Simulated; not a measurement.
# O2RuNa, PBE: a self-consistent calculation at fixed positions

Program: an electronic-structure code (development build), plane waves with its own PAW datasets. The cell is a known structure type with other elements put in, at an estimated volume. It was generated, and needn't be a real material.

## Input

Lengths are in Å, energies in eV and positions fractional. Keys for the starting density, mixing and convergence are left out.

```yaml
crystal:
  lattice:
    - [0.0, 2.887872, 0.0]
    - [2.690972, -1.443936, 0.0]
    - [-0.714233, 1.443936, -5.287027]
  atoms:
    - { symbol: O, position: [0.278, 0.761, 0.205] }
    - { symbol: O, position: [0.722, 0.239, 0.795] }
    - { symbol: Ru, position: [0.0, 0.0, 0.0] }
    - { symbol: Na, position: [0.5, 0.5, 0.5] }
kpoints:
  mp_grid: { grid: [7, 7, 4], shift: [0.5, 0.0, 0.5] }
magnetization:
  spin_polarized: false
scf:
  occupations: { method: fermi_dirac }
  lower_state_search: "off"
hamiltonian:
  pseudopotentials: { kind: paw }
  xc: pbe
basis:
  ecutwfc: 420
```

## Result

- Free energy: -8498.8241 eV per cell, -2124.7060 eV per atom (its zero depends on the PAW datasets)
- Energy extrapolated to zero smearing: -8498.7556 eV per cell
- Valence electrons: 37
- k-points at the start of the run: 98
- Spin: not polarised

Electrons near each atom are the smooth valence density's integral over a sphere (radii in Å: O 0.95, Ru 1.40, Na 1.40). The spheres may overlap, only waves up to 11 Å⁻¹ are summed, and the values aren't ionic charges.

| Atom | Electrons |
|---|---|
| O 1 | 5.77 |
| O 2 | 5.77 |
| Ru 3 | 15.81 |
| Na 4 | 8.59 |

Long-wave Fourier components of the smooth valence density, as the integral over the cell of the density times exp(-iG·r), in electrons:

| h k l | d, Å | Re | Im |
|---|---|---|---|
| 0 0 1 | 5.287 | 8.44 | 0.00 |
| 0 1 0 | 2.667 | 2.81 | 0.00 |
| 0 0 2 | 2.643 | 7.81 | 0.00 |
| 0 1 -1 | 2.521 | 6.86 | 0.00 |
| 1 0 0 | 2.506 | 0.54 | 0.00 |
| 1 -1 1 | 2.506 | 0.54 | 0.00 |
| 1 0 1 | 2.434 | 6.24 | 0.00 |
| 1 -1 0 | 2.434 | 6.24 | 0.00 |
| 0 1 1 | 2.262 | 19.7 | 0.00 |
| 1 0 -1 | 2.126 | 17.9 | 0.00 |
| 1 -1 2 | 2.126 | 17.9 | 0.00 |
| 0 1 -2 | 2.017 | -2.95 | 0.00 |
| 1 0 2 | 2.001 | -1.70 | 0.00 |
| 1 -1 -1 | 2.001 | -1.70 | 0.00 |

This state isn't known to be the ground state.
